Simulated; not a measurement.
# TeO2Dy2, LDA with spin-orbit coupling: a self-consistent calculation at fixed positions

Program: an electronic-structure code (development build), plane waves with its own PAW datasets. The cell is a known structure type with other elements put in, at an estimated volume. It was generated, and needn't be a real material.

## Input

Lengths are in Å, energies in eV and positions fractional. Keys for the starting density, mixing and convergence are left out.

```yaml
crystal:
  lattice:
    - [0.0, 3.8295, 0.0]
    - [3.8295, 0.0, 0.0]
    - [1.91475, 1.91475, -6.058367]
  atoms:
    - { symbol: Te, position: [0.0, 0.0, 0.0] }
    - { symbol: O, position: [0.25, 0.75, 0.5] }
    - { symbol: O, position: [0.75, 0.25, 0.5] }
    - { symbol: Dy, position: [0.33969, 0.33969, 0.32062], spin: 5, spin_axis: [0.28854, 0.28854, -0.91296] }
    - { symbol: Dy, position: [0.66031, 0.66031, 0.67938], spin: 5, spin_axis: [0.28854, 0.28854, -0.91296] }
kpoints:
  mp_grid: { grid: [5, 5, 3], shift: [0.0, 0.0, 0.5] }
magnetization:
  noncollinear: true
  spin_orbit: true
scf:
  occupations: { method: gaussian, width: 0.0423 }
hamiltonian:
  pseudopotentials: { kind: paw_fr }
  xc: lda
basis:
  ecutwfc: 420
```

## Result

- Free energy: -28754.1155 eV per cell, -5750.8231 eV per atom (its zero depends on the PAW datasets)
- Energy extrapolated to zero smearing: -28754.1103 eV per cell
- Valence electrons: 68
- k-points at the start of the run: 24
- Spin: spinor wavefunctions
- Total spin moment of the cell: about (4.8, 4.8, -7.0) μB

Electrons near each atom are the smooth valence density's integral over a sphere (radii in Å: Te 1.40, O 0.95, Dy 1.40). The spheres may overlap, only waves up to 11 Å⁻¹ are summed, and the values aren't ionic charges. The spin moments are the program's own, under a smooth weight round each atom that overlaps its neighbours', so an atom can show some of a neighbour's spin and they needn't add up to the total.

| Atom | Electrons | Spin moment (x, y, z), μB |
|---|---|---|
| Te 1 | 14.25 | 0.03, 0.03, -0.05 |
| O 2 | 5.76 | 0.14, 0.14, -0.20 |
| O 3 | 5.76 | 0.14, 0.14, -0.20 |
| Dy 4 | 18.04 | 2.26, 2.26, -3.29 |
| Dy 5 | 18.04 | 2.26, 2.26, -3.29 |

Long-wave Fourier components of the smooth valence density, as its integral over the cell times exp(-iG·r), in electrons:

| h k l | d, Å | Re | Im |
|---|---|---|---|
| 0 0 1 | 6.058 | -12.4 | 0.00 |
| 0 1 0 | 3.651 | -4.15 | 0.00 |
| 0 1 1 | 3.651 | -4.15 | 0.00 |
| 1 0 0 | 3.651 | -4.15 | 0.00 |
| 1 0 1 | 3.651 | -4.15 | 0.00 |
| 0 0 2 | 3.029 | 2.60 | 0.00 |
| 0 1 2 | 2.779 | 32.4 | 0.00 |
| 0 1 -1 | 2.779 | 32.4 | 0.00 |
| 1 0 2 | 2.779 | 32.4 | 0.00 |
| 1 0 -1 | 2.779 | 32.4 | 0.00 |
| 1 1 1 | 2.708 | 23.3 | 0.00 |
| 1 -1 0 | 2.708 | 23.3 | 0.00 |
| 1 1 0 | 2.472 | 6.30 | 0.00 |
| 1 1 2 | 2.472 | 6.29 | 0.00 |

This state isn't known to be the ground state. An open f shell has many self-consistent states, and a run often ends in a higher one.
